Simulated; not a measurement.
# Li3In2, PBE: a self-consistent calculation at fixed positions

Program: an electronic-structure code (development build), plane waves with its own PAW datasets. The cell is strained, with displaced atoms. It was generated, and needn't be a real material.

## Input

Lengths are in Å, energies in eV and positions fractional. Keys for the starting density, mixing and convergence are left out.

```yaml
crystal:
  lattice:
    - [4.710779, -0.024158, 0.044733]
    - [-2.376311, 4.15801, -0.013746]
    - [-2.316072, 1.404357, 4.909307]
  atoms:
    - { symbol: Li, position: [0.054289, 0.035511, 0.01261] }
    - { symbol: Li, position: [0.388466, 0.569296, 0.200854] }
    - { symbol: Li, position: [0.573123, 0.387416, 0.804046] }
    - { symbol: In, position: [0.874489, 0.212897, 0.411806] }
    - { symbol: In, position: [0.219508, 0.790237, 0.638223] }
kpoints:
  mp_grid: { grid: [5, 5, 4], shift: [0.5, 0.0, 0.5] }
magnetization:
  spin_polarized: false
scf:
  occupations: { method: fermi_dirac }
  lower_state_search: "off"
hamiltonian:
  pseudopotentials: { kind: paw }
  xc: pbe
basis:
  ecutwfc: 420
```

## Result

- Free energy: -11810.9652 eV per cell, -2362.1930 eV per atom (its zero depends on the PAW datasets)
- Energy extrapolated to zero smearing: -11810.9429 eV per cell
- Valence electrons: 35
- k-points at the start of the run: 50
- Spin: not polarised

Electrons near each atom are the smooth valence density's integral over a sphere (radii in Å: Li 1.40, In 1.40). The spheres may overlap, only waves up to 11 Å⁻¹ are summed, and the values aren't ionic charges.

| Atom | Electrons |
|---|---|
| Li 1 | 2.57 |
| Li 2 | 2.70 |
| Li 3 | 2.67 |
| In 4 | 11.52 |
| In 5 | 11.52 |

Long-wave Fourier components of the smooth valence density, as its integral over the cell times exp(-iG·r), in electrons:

| h k l | d, Å | Re | Im |
|---|---|---|---|
| 0 0 1 | 4.928 | -11.6 | 2.25 |
| 0 1 0 | 3.987 | 2.98 | -1.02 |
| 1 0 0 | 3.950 | 6.74 | -3.68 |
| 1 -1 -1 | 3.948 | 1.35 | -0.39 |
| 0 1 1 | 3.623 | -11.2 | 1.91 |
| 1 -1 0 | 3.617 | -8.89 | 3.44 |
| 1 0 -1 | 3.543 | -13.0 | 1.86 |
| 1 0 1 | 2.764 | 1.65 | -2.36 |
| 0 1 -1 | 2.753 | 5.24 | 0.27 |
| 1 -1 -2 | 2.730 | 6.26 | 0.24 |
| 0 0 2 | 2.464 | 0.68 | -0.72 |
| 1 -1 1 | 2.417 | 15.7 | -5.55 |
| 0 1 2 | 2.412 | 16.0 | -4.06 |
| 1 -2 -1 | 2.394 | 16.4 | -1.53 |

This state isn't known to be the ground state.
